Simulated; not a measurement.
# Co4Sb12, PBE: a self-consistent calculation at fixed positions

Program: an electronic-structure code (development build), plane waves with its own PAW datasets. The cell is a crystal's, with a point defect. It was generated, and needn't be a real material.

## Input

Lengths are in Å, energies in eV and positions fractional. Keys for the starting density, mixing and convergence are left out.

```yaml
crystal:
  lattice:
    - [-4.458046, 4.470634, 4.446733]
    - [4.479929, -4.459303, 4.457285]
    - [4.44757, 4.448827, -4.435402]
  atoms:
    - { symbol: Co, position: [0.520253, 0.51766, 0.516753] }
    - { symbol: Sb, position: [0.023978, 0.011721, 0.523829] }
    - { symbol: Co, position: [0.525376, 0.021293, 0.021421] }
    - { symbol: Co, position: [0.999393, 0.506666, 0.024827] }
    - { symbol: Sb, position: [0.506122, 0.156152, 0.323719] }
    - { symbol: Co, position: [0.821994, 0.172788, 0.6819] }
    - { symbol: Sb, position: [0.532089, 0.853482, 0.662697] }
    - { symbol: Sb, position: [0.203685, 0.86728, 0.327411] }
    - { symbol: Sb, position: [0.344999, 0.499525, 0.178302] }
    - { symbol: Sb, position: [0.655654, 0.809775, 0.128973] }
    - { symbol: Sb, position: [0.642522, 0.519522, 0.833954] }
    - { symbol: Sb, position: [0.333085, 0.179776, 0.846535] }
    - { symbol: Sb, position: [0.17406, 0.333444, 0.504527] }
    - { symbol: Sb, position: [0.156478, 0.669571, 0.817387] }
    - { symbol: Sb, position: [0.848665, 0.694802, 0.51623] }
    - { symbol: Sb, position: [0.826595, 0.33244, 0.177552] }
kpoints:
  mp_grid: { grid: [3, 3, 3], shift: [0.0, 0.0, 0.5] }
magnetization:
  spin_polarized: false
scf:
  occupations: { method: fermi_dirac }
  lower_state_search: "off"
hamiltonian:
  pseudopotentials: { kind: paw }
  xc: pbe
basis:
  ecutwfc: 420
```

## Result

- Free energy: -98308.5058 eV per cell, -6144.2816 eV per atom (its zero depends on the PAW datasets)
- Energy extrapolated to zero smearing: -98308.3553 eV per cell
- Valence electrons: 248
- k-points at the start of the run: 14
- Spin: not polarised

Electrons near each atom are the smooth valence density's integral over a sphere (radii in Å: Co 1.39, Sb 1.40). The spheres may overlap, only waves up to 11 Å⁻¹ are summed, and the values aren't ionic charges.

| Atom | Electrons |
|---|---|
| Co 1 | 17.37 |
| Sb 2 | 14.00 |
| Co 3 | 17.42 |
| Co 4 | 16.91 |
| Sb 5 | 13.28 |
| Co 6 | 16.34 |
| Sb 7 | 13.16 |
| Sb 8 | 13.35 |
| Sb 9 | 13.19 |
| Sb 10 | 13.35 |
| Sb 11 | 13.33 |
| Sb 12 | 13.48 |
| Sb 13 | 13.35 |
| Sb 14 | 13.10 |
| Sb 15 | 13.46 |
| Sb 16 | 13.27 |

Long-wave Fourier components of the smooth valence density, as its integral over the cell times exp(-iG·r), in electrons:

| h k l | d, Å | Re | Im |
|---|---|---|---|
| 0 1 0 | 6.320 | -11.0 | -2.51 |
| 1 -1 0 | 6.317 | -12.4 | 1.64 |
| 1 0 0 | 6.309 | -20.2 | 6.18 |
| 0 0 1 | 6.302 | -8.77 | 4.00 |
| 0 1 -1 | 6.293 | -9.98 | -1.23 |
| 1 0 -1 | 6.289 | -5.72 | -1.33 |
| 1 -1 -1 | 4.464 | -45.1 | -9.65 |
| 1 -1 1 | 4.460 | -55.6 | 8.93 |
| 1 1 -1 | 4.452 | -46.6 | 1.22 |
| 1 -2 0 | 3.650 | -23.5 | -10.4 |
| 0 1 1 | 3.647 | -8.70 | 1.16 |
| 1 1 0 | 3.645 | -12.7 | -0.77 |
| 1 0 1 | 3.644 | -15.8 | 6.99 |
| 2 -1 0 | 3.644 | -24.6 | -7.78 |

This state isn't known to be the ground state.
